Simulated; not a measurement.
# Bi2Sb2O8, LDA: a self-consistent calculation at fixed positions

Program: an electronic-structure code (development build), plane waves with its own PAW datasets. The cell is a slab in vacuum. It was generated, and needn't be a real material.

## Input

Lengths are in Å, energies in eV and positions fractional. Keys for the starting density, mixing and convergence are left out.

```yaml
crystal:
  lattice:
    - [7.161371, 0.0, 0.0]
    - [2.764466, -5.723484, 0.0]
    - [0.0, 0.0, 13.855614]
  atoms:
    - { symbol: Bi, position: [0.295955, 0.511433, 0.048024] }
    - { symbol: Bi, position: [0.797127, 0.522836, 0.026732] }
    - { symbol: Sb, position: [0.233651, 0.021473, 0.159221] }
    - { symbol: Sb, position: [0.779114, 0.02533, 0.158952] }
    - { symbol: O, position: [0.358853, 0.687968, 0.152074] }
    - { symbol: O, position: [0.608651, 0.299934, 0.075881] }
    - { symbol: O, position: [0.236529, 0.355867, 0.177543] }
    - { symbol: O, position: [0.942107, 0.702117, 0.239887] }
    - { symbol: O, position: [0.891426, 0.894527, 0.033915] }
    - { symbol: O, position: [0.994946, 0.181033, 0.174861] }
    - { symbol: O, position: [0.202511, 0.139269, 0.021851] }
    - { symbol: O, position: [0.556351, 0.924137, 0.128356] }
kpoints:
  mp_grid: { grid: [3, 3, 1], shift: [0.5, 0.0, 0.0] }
magnetization:
  spin_polarized: false
scf:
  occupations: { method: fermi_dirac, width: 0.0166 }
  lower_state_search: "off"
hamiltonian:
  pseudopotentials: { kind: paw }
  xc: lda
basis:
  ecutwfc: 420
```

## Result

- Free energy: -41266.8106 eV per cell, -3438.9009 eV per atom (its zero depends on the PAW datasets)
- Energy extrapolated to zero smearing: -41266.8106 eV per cell
- Valence electrons: 108
- k-points at the start of the run: 5
- Spin: not polarised

Electrons near each atom are the smooth valence density's integral over a sphere (radii in Å: Bi 1.40, Sb 1.40, O 0.95). The spheres may overlap, only waves up to 11 Å⁻¹ are summed, and the values aren't ionic charges.

| Atom | Electrons |
|---|---|
| Bi 1 | 12.95 |
| Bi 2 | 12.39 |
| Sb 3 | 14.68 |
| Sb 4 | 13.50 |
| O 5 | 5.71 |
| O 6 | 5.67 |
| O 7 | 5.49 |
| O 8 | 5.29 |
| O 9 | 5.55 |
| O 10 | 6.00 |
| O 11 | 5.49 |
| O 12 | 5.58 |

Long-wave Fourier components of the smooth valence density, as its integral over the cell times exp(-iG·r), in electrons:

| h k l | d, Å | Re | Im |
|---|---|---|---|
| 0 0 1 | 13.856 | 73.7 | -61.6 |
| 0 0 2 | 6.928 | 11.2 | -64.9 |
| 1 0 0 | 6.449 | 8.11 | -4.46 |
| 1 0 1 | 5.846 | -3.36 | -7.73 |
| 1 0 -1 | 5.846 | 6.48 | 3.65 |
| 0 1 0 | 5.723 | 7.06 | -3.52 |
| 1 1 0 | 5.679 | -0.21 | 3.94 |
| 0 1 1 | 5.290 | -2.89 | -18.3 |
| 0 1 -1 | 5.290 | 0.37 | 9.81 |
| 1 1 1 | 5.255 | 5.24 | 0.78 |
| 1 1 -1 | 5.255 | -2.30 | 1.36 |
| 1 0 2 | 4.720 | -10.7 | 5.87 |
| 1 0 -2 | 4.720 | 0.73 | 1.87 |
| 0 0 3 | 4.619 | -16.7 | -25.5 |

This state isn't known to be the ground state.
